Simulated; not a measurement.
# MgGaF5, PBE: a self-consistent calculation at fixed positions

Program: an electronic-structure code (development build), plane waves with its own PAW datasets. The cell is a known structure type with other elements put in, at an estimated volume. It was generated, and needn't be a real material.

## Input

Lengths are in Å, energies in eV and positions fractional. Keys for the starting density, mixing and convergence are left out.

```yaml
crystal:
  lattice:
    - [0.0, 0.0, 3.599109]
    - [3.69155, -3.109984, 1.799554]
    - [3.69155, 3.109984, -1.799554]
  atoms:
    - { symbol: Mg, position: [0.0, 0.0, 0.0] }
    - { symbol: Ga, position: [0.0, 0.5, 0.5] }
    - { symbol: F, position: [0.0, 0.74, 0.74] }
    - { symbol: F, position: [0.0, 0.26, 0.26] }
    - { symbol: F, position: [0.5, 0.5, 0.5] }
    - { symbol: F, position: [0.71, 0.79, 0.21] }
    - { symbol: F, position: [0.29, 0.21, 0.79] }
kpoints:
  mp_grid: { grid: [6, 4, 4], shift: [0.5, 0.0, 0.0] }
magnetization:
  spin_polarized: false
scf:
  occupations: { method: fermi_dirac, width: 0.014 }
  lower_state_search: "off"
hamiltonian:
  pseudopotentials: { kind: paw }
  xc: pbe
basis:
  ecutwfc: 420
```

## Result

- Free energy: -9754.5543 eV per cell, -1393.5078 eV per atom (its zero depends on the PAW datasets)
- Energy extrapolated to zero smearing: -9754.5543 eV per cell
- Valence electrons: 58
- k-points at the start of the run: 30
- Spin: not polarised

Electrons near each atom are the smooth valence density's integral over a sphere (radii in Å: Mg 1.40, Ga 1.40, F 0.96). The spheres may overlap, only waves up to 11 Å⁻¹ are summed, and the values aren't ionic charges.

| Atom | Electrons |
|---|---|
| Mg 1 | 9.31 |
| Ga 2 | 14.70 |
| F 3 | 6.81 |
| F 4 | 6.81 |
| F 5 | 6.86 |
| F 6 | 6.79 |
| F 7 | 6.79 |

Long-wave Fourier components of the smooth valence density, as its integral over the cell times exp(-iG·r), in electrons:

| h k l | d, Å | Re | Im |
|---|---|---|---|
| 0 1 0 | 4.757 | -6.50 | 0.00 |
| 0 0 1 | 4.757 | -6.50 | 0.00 |
| 0 1 1 | 3.692 | 23.3 | 0.00 |
| 1 0 -1 | 3.235 | -8.50 | 0.00 |
| 1 1 0 | 3.235 | -8.50 | 0.00 |
| 1 1 -1 | 3.115 | 19.1 | 0.00 |
| 1 0 0 | 3.115 | 19.1 | 0.00 |
| 0 1 -1 | 3.110 | 23.3 | 0.00 |
| 1 0 -2 | 2.381 | -2.22 | 0.00 |
| 1 -1 -1 | 2.381 | -2.22 | 0.00 |
| 1 1 1 | 2.381 | -2.22 | 0.00 |
| 1 2 0 | 2.381 | -2.22 | 0.00 |
| 0 2 0 | 2.378 | 1.32 | 0.00 |
| 0 0 2 | 2.378 | 1.32 | 0.00 |

This state isn't known to be the ground state.
